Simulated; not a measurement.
# Pd3Ce2Ga6, a composed functional: a self-consistent calculation at fixed positions

Program: an electronic-structure code (development build), plane waves with its own PAW datasets. The cell is a crystal's, with a point defect. It was generated, and needn't be a real material.

## Input

Lengths are in Å, energies in eV and positions fractional. Keys for the starting density, mixing and convergence are left out.

```yaml
crystal:
  lattice:
    - [5.440349, -0.002969, 0.034947]
    - [-2.722746, 4.787293, -0.060731]
    - [0.055094, -0.078746, 8.503866]
  atoms:
    - { symbol: Pd, position: [0.263637, 0.655667, 0.499826] }
    - { symbol: Pd, position: [0.642584, 0.272486, 0.007573] }
    - { symbol: Pd, position: [0.686901, 0.324869, 0.481945] }
    - { symbol: Ce, position: [0.99073, 0.007219, 0.02684] }
    - { symbol: Ce, position: [0.019975, 0.007799, 0.492296] }
    - { symbol: Ga, position: [0.476783, 0.020754, 0.23979] }
    - { symbol: Ga, position: [0.506831, 0.007463, 0.756858] }
    - { symbol: Ga, position: [0.569145, 0.537896, 0.245314] }
    - { symbol: Ga, position: [0.527292, 0.571421, 0.74604] }
    - { symbol: Ga, position: [0.047385, 0.532173, 0.266405] }
    - { symbol: Ga, position: [0.948273, 0.475083, 0.740863] }
kpoints:
  mp_grid: { grid: [4, 4, 2], shift: [0.0, 0.0, 0.0] }
magnetization:
  spin_polarized: false
scf:
  occupations: { method: gaussian, width: 0.1246 }
  lower_state_search: standard
hamiltonian:
  pseudopotentials: { kind: paw }
  xc: { exchange: r2scan, correlation: pbe }
basis:
  ecutwfc: 500
```

## Result

- Free energy: -56876.5169 eV per cell, -5170.5924 eV per atom (its zero depends on the PAW datasets)
- Energy extrapolated to zero smearing: -56876.4746 eV per cell
- Valence electrons: 156
- k-points at the start of the run: 20
- Spin: not polarised

Electrons near each atom are the smooth valence density's integral over a sphere (radii in Å: Pd 1.40, Ce 1.40, Ga 1.40). The spheres may overlap, only waves up to 11 Å⁻¹ are summed, and the values aren't ionic charges.

| Atom | Electrons |
|---|---|
| Pd 1 | 17.57 |
| Pd 2 | 17.51 |
| Pd 3 | 17.53 |
| Ce 4 | 9.22 |
| Ce 5 | 9.25 |
| Ga 6 | 12.31 |
| Ga 7 | 12.17 |
| Ga 8 | 12.15 |
| Ga 9 | 12.02 |
| Ga 10 | 12.40 |
| Ga 11 | 12.17 |

Long-wave Fourier components of the smooth valence density, as its integral over the cell times exp(-iG·r), in electrons:

| h k l | d, Å | Re | Im |
|---|---|---|---|
| 0 0 1 | 8.502 | -17.6 | -4.97 |
| 0 1 0 | 4.785 | -22.1 | -10.6 |
| 1 -1 0 | 4.731 | -38.2 | -15.7 |
| 1 0 0 | 4.728 | -22.7 | 15.7 |
| 0 0 2 | 4.251 | -6.80 | -0.41 |
| 0 1 -1 | 4.203 | 16.4 | -13.6 |
| 1 -1 1 | 4.170 | 4.32 | -8.08 |
| 0 1 1 | 4.138 | 13.6 | -13.4 |
| 1 0 1 | 4.136 | -8.86 | 12.1 |
| 1 0 -1 | 4.128 | -1.32 | 15.0 |
| 1 -1 -1 | 4.099 | 17.5 | -6.96 |
| 0 1 -2 | 3.207 | 12.0 | -15.6 |
| 1 -1 2 | 3.195 | 3.07 | -11.3 |
| 1 0 2 | 3.164 | 14.4 | 3.68 |

This state isn't known to be the ground state.
